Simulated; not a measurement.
# S2CuSc, a composed functional: a self-consistent calculation at fixed positions

Program: an electronic-structure code (development build), plane waves with its own PAW datasets. The cell is a crystal's, with a point defect. It was generated, and needn't be a real material.

## Input

Lengths are in Å, energies in eV and positions fractional. Keys for the starting density, mixing and convergence are left out.

```yaml
crystal:
  lattice:
    - [1.845238, 3.192135, 0.006236]
    - [-1.846721, 3.192992, 0.006305]
    - [-0.000112, 0.011827, 6.02796]
  atoms:
    - { symbol: S, position: [0.330384, 0.341687, 0.769273] }
    - { symbol: Cu, position: [0.678596, 0.652293, 0.256449], spin: 1.0 }
    - { symbol: S, position: [0.361837, 0.333883, 0.421033] }
    - { symbol: Sc, position: [0.990366, 0.021876, 0.977856] }
kpoints:
  mp_grid: { grid: [3, 3, 2], shift: [0, 0, 0] }
magnetization:
  spin_polarized: true
scf:
  occupations: { method: gaussian, width: 0.0421 }
hamiltonian:
  pseudopotentials: { kind: paw }
  xc: { preset: r2scan0, exx: 0.228 }
basis:
  ecutwfc: 500
```

## Result

The hybrid ran on the mesh above. Its free energy and density were then corrected to a 6×6×3 mesh, by adding the change that an r2SCAN run showed between the two meshes.

- Free energy: -10583.0330 eV per cell, -2645.7582 eV per atom (its zero depends on the PAW datasets)
- Valence electrons: 42
- k-points at the start of the run: 10
- Spin: collinear
- Total spin moment of the cell: about 0.0 μB

Electrons near each atom are the smooth valence density's integral over a sphere (radii in Å: S 1.32, Cu 1.40, Sc 1.40). The spheres may overlap, only waves up to 11 Å⁻¹ are summed, and the values aren't ionic charges. The spin moments are the program's own, from other spheres that don't overlap.

| Atom | Electrons | Spin moment, μB |
|---|---|---|
| S 1 | 5.66 | 0.01 |
| Cu 2 | 18.90 | 0.02 |
| S 3 | 5.54 | 0.01 |
| Sc 4 | 9.59 | 0.02 |

Long-wave Fourier components of the smooth valence density, as the integral over the cell of the density times exp(-iG·r), in electrons:

| h k l | d, Å | Re | Im |
|---|---|---|---|
| 0 0 1 | 6.028 | 4.76 | -13.9 |
| 0 1 0 | 3.197 | -5.20 | 6.58 |
| 1 0 0 | 3.196 | -3.24 | 9.32 |
| 1 1 0 | 3.192 | -3.11 | -8.49 |
| 0 0 2 | 3.014 | -9.63 | 5.86 |
| 0 1 1 | 2.826 | 19.6 | 8.58 |
| 1 1 1 | 2.826 | -6.79 | 5.38 |
| 1 0 1 | 2.826 | 21.1 | 7.76 |
| 0 1 -1 | 2.822 | -5.81 | -8.05 |
| 1 0 -1 | 2.821 | -6.77 | -5.41 |
| 1 1 -1 | 2.817 | 19.9 | -8.63 |
| 1 1 2 | 2.196 | 10.3 | 10.2 |
| 0 1 2 | 2.195 | 12.4 | -10.1 |
| 1 0 2 | 2.195 | 10.1 | -10.1 |

This state isn't known to be the ground state. The atoms' spin moments are those before the correction to the finer mesh.
